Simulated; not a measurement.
# S4P4I4, r2SCAN: a self-consistent calculation at fixed positions

Program: an electronic-structure code (development build), plane waves with its own PAW datasets. The cell is a known structure type with other elements put in, then strained and with its atoms displaced. It was generated, and needn't be a real material.

## Input

Lengths are in Å, energies in eV and positions fractional. Keys for the starting density, mixing and convergence are left out.

```yaml
crystal:
  lattice:
    - [8.245287, 0.007299, 0.069996]
    - [0.008684, 9.908318, -0.205275]
    - [0.034297, -0.084549, 4.016712]
  atoms:
    - { symbol: S, position: [0.846054, 0.070042, 0.260793] }
    - { symbol: S, position: [0.157419, 0.932851, 0.748015] }
    - { symbol: S, position: [0.32821, 0.442662, 0.28642] }
    - { symbol: S, position: [0.677094, 0.555741, 0.726776] }
    - { symbol: P, position: [0.119738, 0.133642, 0.246155] }
    - { symbol: P, position: [0.885635, 0.866987, 0.716395] }
    - { symbol: P, position: [0.616669, 0.374785, 0.26826] }
    - { symbol: P, position: [0.370963, 0.636519, 0.737109] }
    - { symbol: I, position: [0.522815, 0.82941, 0.25133] }
    - { symbol: I, position: [0.479119, 0.179453, 0.749415] }
    - { symbol: I, position: [0.01037, 0.679769, 0.253862] }
    - { symbol: I, position: [0.986223, 0.326453, 0.752337] }
kpoints:
  mp_grid: { grid: [3, 2, 5], shift: [0.0, 0.5, 0.5] }
magnetization:
  spin_polarized: false
scf:
  occupations: { method: fermi_dirac }
  lower_state_search: "off"
hamiltonian:
  pseudopotentials: { kind: paw }
  xc: r2scan
basis:
  ecutwfc: 500
```

## Result

- Free energy: -36767.7286 eV per cell, -3063.9774 eV per atom (its zero depends on the PAW datasets)
- Energy extrapolated to zero smearing: -36767.7233 eV per cell
- Valence electrons: 112
- k-points at the start of the run: 15
- Spin: not polarised

Electrons near each atom are the smooth valence density's integral over a sphere (radii in Å: S 1.32, P 1.39, I 1.40). The spheres may overlap, only waves up to 11 Å⁻¹ are summed, and the values aren't ionic charges.

| Atom | Electrons |
|---|---|
| S 1 | 5.07 |
| S 2 | 5.08 |
| S 3 | 5.02 |
| S 4 | 4.99 |
| P 5 | 3.90 |
| P 6 | 3.94 |
| P 7 | 3.86 |
| P 8 | 3.76 |
| I 9 | 14.99 |
| I 10 | 15.01 |
| I 11 | 15.01 |
| I 12 | 14.99 |

Long-wave Fourier components of the smooth valence density, as its integral over the cell times exp(-iG·r), in electrons:

| h k l | d, Å | Re | Im |
|---|---|---|---|
| 0 1 0 | 9.902 | -0.08 | -0.08 |
| 1 0 0 | 8.244 | 1.44 | 0.21 |
| 1 1 0 | 6.343 | -10.8 | 0.51 |
| 1 -1 0 | 6.329 | -8.53 | -0.94 |
| 0 2 0 | 4.951 | -21.5 | 1.55 |
| 1 2 0 | 4.249 | -2.82 | -0.29 |
| 1 -2 0 | 4.240 | 1.83 | 0.75 |
| 2 0 0 | 4.122 | 42.3 | 0.45 |
| 0 0 1 | 4.014 | -2.91 | 0.04 |
| 2 1 0 | 3.809 | 8.23 | -0.85 |
| 2 -1 0 | 3.803 | -5.02 | -0.21 |
| 0 1 -1 | 3.775 | -29.5 | 0.33 |
| 0 1 1 | 3.667 | 31.1 | -1.55 |
| 1 0 1 | 3.633 | 1.70 | -0.15 |

This state isn't known to be the ground state.
